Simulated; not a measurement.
# Cu2Sb2, r2SCAN with spin-orbit coupling: a self-consistent calculation at fixed positions

Program: an electronic-structure code (development build), plane waves with its own PAW datasets. The cell is a known structure type with other elements put in, then strained and with its atoms displaced. It was generated, and needn't be a real material.

## Input

Lengths are in Å, energies in eV and positions fractional. Keys for the starting density, mixing and convergence are left out.

```yaml
crystal:
  lattice:
    - [2.052598, 3.568844, 0.025627]
    - [-2.031544, 3.556688, -0.035907]
    - [0.081487, -0.007859, 5.40774]
  atoms:
    - { symbol: Cu, position: [0.99397, 0.992367, 0.043421], spin: 1, spin_axis: [0.01507, -0.00145, 0.99989] }
    - { symbol: Cu, position: [0.934542, 0.011839, 0.495171], spin: 1, spin_axis: [0.01507, -0.00145, 0.99989] }
    - { symbol: Sb, position: [0.325723, 0.301807, 0.275374] }
    - { symbol: Sb, position: [0.687526, 0.624167, 0.737927] }
kpoints:
  mp_grid: { grid: [5, 5, 4], shift: [0.5, 0.0, 0.0] }
magnetization:
  noncollinear: true
  spin_orbit: true
scf:
  occupations: { method: fermi_dirac, width: 0.0243 }
hamiltonian:
  pseudopotentials: { kind: paw_fr }
  xc: r2scan
basis:
  ecutwfc: 500
```

## Result

- Free energy: -26235.2102 eV per cell, -6558.8026 eV per atom (its zero depends on the PAW datasets)
- Energy extrapolated to zero smearing: -26235.2091 eV per cell
- Valence electrons: 68
- k-points at the start of the run: 100
- Spin: spinor wavefunctions, with every site's spin moment under 0.01 μB

Electrons near each atom are the smooth valence density's integral over a sphere (radii in Å: Cu 1.40, Sb 1.40). The spheres may overlap, only waves up to 11 Å⁻¹ are summed, and the values aren't ionic charges.

| Atom | Electrons |
|---|---|
| Cu 1 | 18.56 |
| Cu 2 | 18.81 |
| Sb 3 | 13.19 |
| Sb 4 | 13.10 |

Long-wave Fourier components of the smooth valence density, as its integral over the cell times exp(-iG·r), in electrons:

| h k l | d, Å | Re | Im |
|---|---|---|---|
| 0 0 1 | 5.406 | -3.53 | -5.08 |
| 1 1 0 | 3.563 | 19.5 | 4.41 |
| 1 0 0 | 3.552 | 21.4 | 7.20 |
| 0 1 0 | 3.533 | 20.7 | -2.88 |
| 1 0 1 | 3.002 | -14.0 | -8.43 |
| 0 1 -1 | 2.996 | 14.7 | 10.5 |
| 1 1 -1 | 2.979 | -13.4 | -2.40 |
| 1 1 1 | 2.971 | 16.2 | -5.61 |
| 1 0 -1 | 2.935 | 16.9 | -0.94 |
| 0 1 1 | 2.921 | -13.6 | -5.13 |
| 0 0 2 | 2.703 | 9.98 | -5.06 |
| 1 0 2 | 2.177 | 29.3 | -1.38 |
| 0 1 -2 | 2.176 | 25.9 | 6.40 |
| 1 1 -2 | 2.156 | 30.2 | 12.9 |

This state isn't known to be the ground state.
